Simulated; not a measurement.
# BiTb2, PBE: a self-consistent calculation at fixed positions

Program: an electronic-structure code (development build), plane waves with its own PAW datasets. The cell is a known structure type with other elements put in, then strained and with its atoms displaced. It was generated, and needn't be a real material.

## Input

Lengths are in Å, energies in eV and positions fractional. Keys for the starting density, mixing and convergence are left out.

```yaml
crystal:
  lattice:
    - [1.910926, 3.497784, 0.072563]
    - [-1.845251, 3.459866, 0.062894]
    - [-0.006658, -2.195998, 6.213242]
  atoms:
    - { symbol: Bi, position: [0.984658, 0.994779, 0.005878] }
    - { symbol: Tb, position: [0.254276, 0.240605, 0.756477] }
    - { symbol: Tb, position: [0.760113, 0.75106, 0.26035] }
kpoints:
  mp_grid: { grid: [6, 6, 3], shift: [0.0, 0.5, 0.0] }
magnetization:
  spin_polarized: false
scf:
  occupations: { method: fermi_dirac }
  lower_state_search: "off"
hamiltonian:
  pseudopotentials: { kind: paw }
  xc: pbe
basis:
  ecutwfc: 420
```

## Result

- Free energy: -32272.5610 eV per cell, -10757.5203 eV per atom (its zero depends on the PAW datasets)
- Energy extrapolated to zero smearing: -32271.7687 eV per cell
- Valence electrons: 53
- k-points at the start of the run: 54
- Spin: not polarised

Electrons near each atom are the smooth valence density's integral over a sphere (radii in Å: Bi 1.40, Tb 1.40). The spheres may overlap, only waves up to 11 Å⁻¹ are summed, and the values aren't ionic charges.

| Atom | Electrons |
|---|---|
| Bi 1 | 13.51 |
| Tb 2 | 17.13 |
| Tb 3 | 17.11 |

Long-wave Fourier components of the smooth valence density, as its integral over the cell times exp(-iG·r), in electrons:

| h k l | d, Å | Re | Im |
|---|---|---|---|
| 0 0 1 | 6.255 | 12.4 | -0.45 |
| 1 1 -1 | 3.394 | 7.82 | 1.46 |
| 1 1 0 | 3.302 | -16.2 | 1.61 |
| 1 0 0 | 3.293 | 9.13 | 0.83 |
| 0 1 0 | 3.237 | 9.36 | 0.30 |
| 0 0 2 | 3.127 | -15.6 | 1.93 |
| 1 0 -1 | 3.117 | -15.8 | 0.93 |
| 0 1 -1 | 3.080 | -15.5 | -1.31 |
| 1 0 1 | 2.746 | 28.7 | -1.70 |
| 1 1 -2 | 2.742 | 28.6 | 3.32 |
| 0 1 1 | 2.705 | 28.4 | -0.60 |
| 1 1 1 | 2.602 | 7.74 | 0.53 |
| 1 0 -2 | 2.464 | 6.06 | 1.04 |
| 0 1 -2 | 2.451 | 5.80 | 0.62 |

This state isn't known to be the ground state.
